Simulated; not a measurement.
# Ir2O8Bi2, a composed functional: a self-consistent calculation at fixed positions

Program: an electronic-structure code (development build), plane waves with its own PAW datasets. The cell is a crystal's, with a point defect. It was generated, and needn't be a real material.

## Input

Lengths are in Å, energies in eV and positions fractional. Keys for the starting density, mixing and convergence are left out.

```yaml
crystal:
  lattice:
    - [0.003046, 5.712971, 0.005394]
    - [5.583388, 0.003046, -0.029397]
    - [2.825482, 2.852088, -6.188125]
  atoms:
    - { symbol: Ir, position: [0.371871, 0.137852, 0.742837] }
    - { symbol: O, position: [0.616961, 0.875386, 0.249084] }
    - { symbol: Bi, position: [0.132775, 0.375737, 0.254868] }
    - { symbol: Bi, position: [0.880141, 0.634202, 0.749368] }
    - { symbol: O, position: [0.422804, 0.273024, 0.915789] }
    - { symbol: O, position: [0.774655, 0.664003, 0.417962] }
    - { symbol: O, position: [0.158777, 0.810175, 0.919036] }
    - { symbol: O, position: [0.314861, 0.93563, 0.41494] }
    - { symbol: O, position: [0.5753, 0.735605, 0.080929] }
    - { symbol: O, position: [0.228543, 0.330366, 0.593207] }
    - { symbol: Ir, position: [0.829253, 0.185714, 0.087017] }
    - { symbol: O, position: [0.679914, 0.075262, 0.587084] }
kpoints:
  mp_grid: { grid: [4, 4, 3], shift: [0.0, 0.5, 0.0] }
magnetization:
  spin_polarized: false
scf:
  occupations: { method: fermi_dirac }
  lower_state_search: "off"
hamiltonian:
  pseudopotentials: { kind: paw }
  xc: { exchange: r2scan, correlation: pbe }
total_charge: 2
basis:
  ecutwfc: 500
```

## Result

- Free energy: -53249.8265 eV per cell, -4437.4855 eV per atom (its zero depends on the PAW datasets)
- Energy extrapolated to zero smearing: -53249.6684 eV per cell
- Valence electrons: 110
- k-points at the start of the run: 24
- Spin: not polarised

Electrons near each atom are the smooth valence density's integral over a sphere (radii in Å: Ir 1.40, O 0.95, Bi 1.40). The spheres may overlap, only waves up to 11 Å⁻¹ are summed, and the values aren't ionic charges.

| Atom | Electrons |
|---|---|
| Ir 1 | 17.06 |
| O 2 | 5.44 |
| Bi 3 | 12.22 |
| Bi 4 | 12.32 |
| O 5 | 5.58 |
| O 6 | 5.28 |
| O 7 | 5.55 |
| O 8 | 5.31 |
| O 9 | 5.30 |
| O 10 | 5.75 |
| Ir 11 | 15.94 |
| O 12 | 5.58 |

Long-wave Fourier components of the smooth valence density, as its integral over the cell times exp(-iG·r), in electrons:

| h k l | d, Å | Re | Im |
|---|---|---|---|
| 0 0 1 | 6.176 | 6.94 | 4.40 |
| 1 0 0 | 5.189 | -0.29 | 0.66 |
| 1 0 1 | 5.181 | 11.1 | -0.05 |
| 0 1 1 | 5.108 | 2.43 | -2.14 |
| 0 1 0 | 5.068 | 7.38 | -13.9 |
| 1 1 1 | 3.995 | 6.05 | -11.2 |
| 1 -1 0 | 3.991 | -3.03 | -2.12 |
| 1 -1 -1 | 3.365 | -39.9 | 1.41 |
| 1 1 2 | 3.364 | 35.9 | -6.96 |
| 1 1 0 | 3.345 | -28.3 | 1.40 |
| 1 0 -1 | 3.343 | -5.82 | 10.4 |
| 1 -1 1 | 3.338 | 31.9 | 8.48 |
| 1 0 2 | 3.337 | 11.2 | 6.67 |
| 0 1 2 | 3.330 | -9.27 | -0.66 |

This state isn't known to be the ground state.
